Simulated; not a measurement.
# NbSnIr, a composed functional: a self-consistent calculation at fixed positions

Program: an electronic-structure code (development build), plane waves with its own PAW datasets. The cell is a known structure type with other elements put in, then strained and with its atoms displaced. It was generated, and needn't be a real material.

## Input

Lengths are in Å, energies in eV and positions fractional. Keys for the starting density, mixing and convergence are left out.

```yaml
crystal:
  lattice:
    - [-0.008034, 3.117038, 3.103831]
    - [3.112772, -0.007647, 3.103445]
    - [3.116516, 3.120396, -0.011392]
  atoms:
    - { symbol: Nb, position: [0.007286, 0.000613, 0.99198] }
    - { symbol: Sn, position: [0.236707, 0.265888, 0.238645] }
    - { symbol: Ir, position: [0.494757, 0.488126, 0.499615] }
kpoints:
  mp_grid: { grid: [3, 3, 3], shift: [0, 0, 0] }
magnetization:
  spin_polarized: false
scf:
  occupations: { method: fermi_dirac }
hamiltonian:
  pseudopotentials: { kind: paw }
  xc:
    exchange: pbe
    correlation: pbe
    exx: [{ coeff: 0.278, omega: 0.467 }, { coeff: 0.083 }]
basis:
  ecutwfc: 420
```

## Result

The hybrid ran on the mesh above. Its free energy and density were then corrected to a 5×5×5 mesh, by adding the change that a PBE run showed between the two meshes.

- Free energy: -22517.8330 eV per cell, -7505.9443 eV per atom (its zero depends on the PAW datasets)
- Valence electrons: 44
- k-points at the start of the run: 14
- Spin: not polarised

Electrons near each atom are the smooth valence density's integral over a sphere (radii in Å: Nb 1.40, Sn 1.40, Ir 1.40). The spheres may overlap, only waves up to 11 Å⁻¹ are summed, and the values aren't ionic charges.

| Atom | Electrons |
|---|---|
| Nb 1 | 11.19 |
| Sn 2 | 12.82 |
| Ir 3 | 15.97 |

Long-wave Fourier components of the smooth valence density, as the integral over the cell of the density times exp(-iG·r), in electrons:

| h k l | d, Å | Re | Im |
|---|---|---|---|
| 0 0 1 | 3.606 | -3.02 | -8.95 |
| 1 0 0 | 3.601 | -2.88 | -10.1 |
| 0 1 0 | 3.600 | -4.59 | -10.2 |
| 1 1 1 | 3.589 | -4.12 | 8.01 |
| 1 0 1 | 3.123 | 8.93 | -0.93 |
| 0 1 1 | 3.119 | 8.79 | 1.37 |
| 1 1 0 | 3.109 | 8.72 | 0.90 |
| 1 -1 0 | 2.208 | 16.9 | 0.61 |
| 0 1 -1 | 2.207 | 16.9 | -0.76 |
| 1 0 -1 | 2.206 | 17.0 | -0.15 |
| 1 1 2 | 2.205 | 16.9 | 1.72 |
| 2 1 1 | 2.199 | 16.8 | 1.57 |
| 1 2 1 | 2.198 | 16.7 | 0.95 |
| 1 -1 1 | 1.884 | -0.50 | -4.32 |

This state isn't known to be the ground state.
